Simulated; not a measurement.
# O12Ba4Te4N, PBE: a self-consistent calculation at fixed positions

Program: an electronic-structure code (development build), plane waves with its own PAW datasets. The cell is a crystal's, with a point defect. It was generated, and needn't be a real material.

## Input

Lengths are in Å, energies in eV and positions fractional. Keys for the starting density, mixing and convergence are left out.

```yaml
crystal:
  lattice:
    - [9.261806, -0.039122, -0.095377]
    - [-0.025092, 6.114804, -0.043441]
    - [-2.07499, -0.041346, 7.016136]
  atoms:
    - { symbol: O, position: [0.092626, 0.018698, 0.323483] }
    - { symbol: O, position: [0.60427, 0.987226, 0.328719] }
    - { symbol: O, position: [0.397429, 0.501244, 0.675385] }
    - { symbol: O, position: [0.899117, 0.519736, 0.680092] }
    - { symbol: O, position: [0.416371, 0.021212, 0.67312] }
    - { symbol: O, position: [0.908851, 0.998359, 0.677367] }
    - { symbol: O, position: [0.095704, 0.495796, 0.350145] }
    - { symbol: O, position: [0.606475, 0.463174, 0.314695] }
    - { symbol: O, position: [0.331822, 0.283588, 0.107208] }
    - { symbol: O, position: [0.814326, 0.247945, 0.108424] }
    - { symbol: O, position: [0.164558, 0.757541, 0.871049] }
    - { symbol: O, position: [0.651879, 0.714632, 0.887091] }
    - { symbol: Ba, position: [0.165124, 0.254009, 0.705416] }
    - { symbol: Ba, position: [0.677484, 0.245198, 0.715677] }
    - { symbol: Ba, position: [0.34554, 0.725888, 0.309703] }
    - { symbol: Ba, position: [0.841445, 0.727243, 0.304202] }
    - { symbol: Te, position: [0.049221, 0.246435, 0.16366] }
    - { symbol: Te, position: [0.537442, 0.279549, 0.149445] }
    - { symbol: Te, position: [0.462113, 0.735542, 0.854539] }
    - { symbol: Te, position: [0.962778, 0.744744, 0.848385] }
    - { symbol: "N", position: [0.376025, 0.96964, 0.960353] }
kpoints:
  mp_grid: { grid: [2, 3, 3], shift: [0.0, 0.5, 0.5] }
magnetization:
  spin_polarized: false
scf:
  occupations: { method: fermi_dirac }
  lower_state_search: "off"
hamiltonian:
  pseudopotentials: { kind: paw }
  xc: pbe
basis:
  ecutwfc: 420
```

## Result

- Free energy: -58909.2103 eV per cell, -2805.2005 eV per atom (its zero depends on the PAW datasets)
- Energy extrapolated to zero smearing: -58909.1149 eV per cell
- Valence electrons: 181
- k-points at the start of the run: 10
- Spin: not polarised

Electrons near each atom are the smooth valence density's integral over a sphere (radii in Å: O 0.95, Ba 1.40, Te 1.40, N 1.02). The spheres may overlap, only waves up to 11 Å⁻¹ are summed, and the values aren't ionic charges.

| Atom | Electrons |
|---|---|
| O 1 | 5.73 |
| O 2 | 5.51 |
| O 3 | 5.66 |
| O 4 | 5.76 |
| O 5 | 5.51 |
| O 6 | 5.63 |
| O 7 | 5.62 |
| O 8 | 5.99 |
| O 9 | 5.71 |
| O 10 | 5.55 |
| O 11 | 5.70 |
| O 12 | 5.82 |
| Ba 13 | 7.34 |
| Ba 14 | 7.34 |
| Ba 15 | 7.32 |
| Ba 16 | 7.33 |
| Te 17 | 14.55 |
| Te 18 | 15.37 |
| Te 19 | 15.19 |
| Te 20 | 14.95 |
| N 21 | 4.67 |

Long-wave Fourier components of the smooth valence density, as the integral over the cell of the density times exp(-iG·r), in electrons:

| h k l | d, Å | Re | Im |
|---|---|---|---|
| 1 0 0 | 8.854 | -3.89 | -3.10 |
| 0 0 1 | 6.994 | 23.4 | 2.04 |
| 1 0 -1 | 6.493 | -7.58 | -2.41 |
| 0 1 0 | 6.114 | -3.30 | -0.88 |
| 1 -1 0 | 5.060 | 1.22 | -3.16 |
| 1 1 0 | 5.003 | 1.02 | -2.38 |
| 1 0 1 | 4.840 | -5.00 | -2.23 |
| 0 1 -1 | 4.636 | 33.4 | -2.07 |
| 0 1 1 | 4.571 | -31.1 | 3.34 |
| 1 1 -1 | 4.461 | 2.67 | -2.57 |
| 1 -1 -1 | 4.441 | -2.09 | -0.69 |
| 2 0 0 | 4.427 | 34.4 | 1.92 |
| 2 0 -1 | 4.364 | 36.2 | 2.23 |
| 1 -1 1 | 3.826 | 1.99 | -7.12 |

This state isn't known to be the ground state.
